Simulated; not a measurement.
# O6Pb2RuMg, a composed functional: a self-consistent calculation at fixed positions

Program: an electronic-structure code (development build), plane waves with its own PAW datasets. The cell is a slab in vacuum. It was generated, and needn't be a real material.

## Input

Lengths are in Å, energies in eV and positions fractional. Keys for the starting density, mixing and convergence are left out.

```yaml
crystal:
  lattice:
    - [5.622277, 0.0, 0.0]
    - [-2.503835, -4.6752, 0.0]
    - [0.0, 0.0, 14.736436]
  atoms:
    - { symbol: O, position: [0.098583, 0.473941, 0.184295] }
    - { symbol: O, position: [0.227843, 0.786569, 0.044203] }
    - { symbol: O, position: [0.688876, 0.755502, 0.029377] }
    - { symbol: O, position: [0.581482, 0.498701, 0.17255] }
    - { symbol: O, position: [0.260419, 0.363401, 0.049585] }
    - { symbol: O, position: [0.580061, 0.942288, 0.190353] }
    - { symbol: Pb, position: [0.701468, 0.293395, 0.036641] }
    - { symbol: Pb, position: [0.0912, 0.970966, 0.189892] }
    - { symbol: Ru, position: [0.40226, 0.651305, 0.12283] }
    - { symbol: Mg, position: [0.757727, 0.341368, 0.262909] }
kpoints:
  mp_grid: { grid: [4, 4, 1], shift: [0.5, 0.0, 0.0] }
magnetization:
  spin_polarized: false
scf:
  occupations: { method: fermi_dirac, width: 0.1137 }
  lower_state_search: "off"
hamiltonian:
  pseudopotentials: { kind: paw }
  xc: { exchange: { b88: 0.88, pbe: 0.12 }, correlation: pbesol }
basis:
  ecutwfc: 420
```

## Result

- Free energy: -35160.9033 eV per cell, -3516.0903 eV per atom (its zero depends on the PAW datasets)
- Energy extrapolated to zero smearing: -35160.7889 eV per cell
- Valence electrons: 90
- k-points at the start of the run: 8
- Spin: not polarised

Electrons near each atom are the smooth valence density's integral over a sphere (radii in Å: O 0.95, Pb 1.40, Ru 1.40, Mg 1.40). The spheres may overlap, only waves up to 11 Å⁻¹ are summed, and the values aren't ionic charges.

| Atom | Electrons |
|---|---|
| O 1 | 5.80 |
| O 2 | 5.58 |
| O 3 | 5.53 |
| O 4 | 5.85 |
| O 5 | 5.72 |
| O 6 | 5.82 |
| Pb 7 | 11.74 |
| Pb 8 | 11.81 |
| Ru 9 | 17.96 |
| Mg 10 | 9.09 |

Long-wave Fourier components of the smooth valence density, as its integral over the cell times exp(-iG·r), in electrons:

| h k l | d, Å | Re | Im |
|---|---|---|---|
| 0 0 1 | 14.736 | 53.2 | -56.9 |
| 0 0 2 | 7.368 | -2.88 | -48.2 |
| 1 0 0 | 4.956 | -10.9 | 1.62 |
| 0 0 3 | 4.912 | -11.9 | -9.82 |
| 1 0 1 | 4.698 | -10.9 | 1.44 |
| 1 0 -1 | 4.698 | -10.8 | -6.77 |
| 1 -1 0 | 4.677 | -6.40 | 4.36 |
| 0 1 0 | 4.675 | -12.0 | 2.91 |
| 1 -1 1 | 4.458 | 1.09 | 10.1 |
| 1 -1 -1 | 4.458 | -3.78 | 2.44 |
| 0 1 1 | 4.456 | -6.65 | 12.0 |
| 0 1 -1 | 4.456 | -10.0 | -0.70 |
| 1 0 2 | 4.112 | -17.2 | 8.25 |
| 1 0 -2 | 4.112 | 2.21 | -10.9 |

This state isn't known to be the ground state.
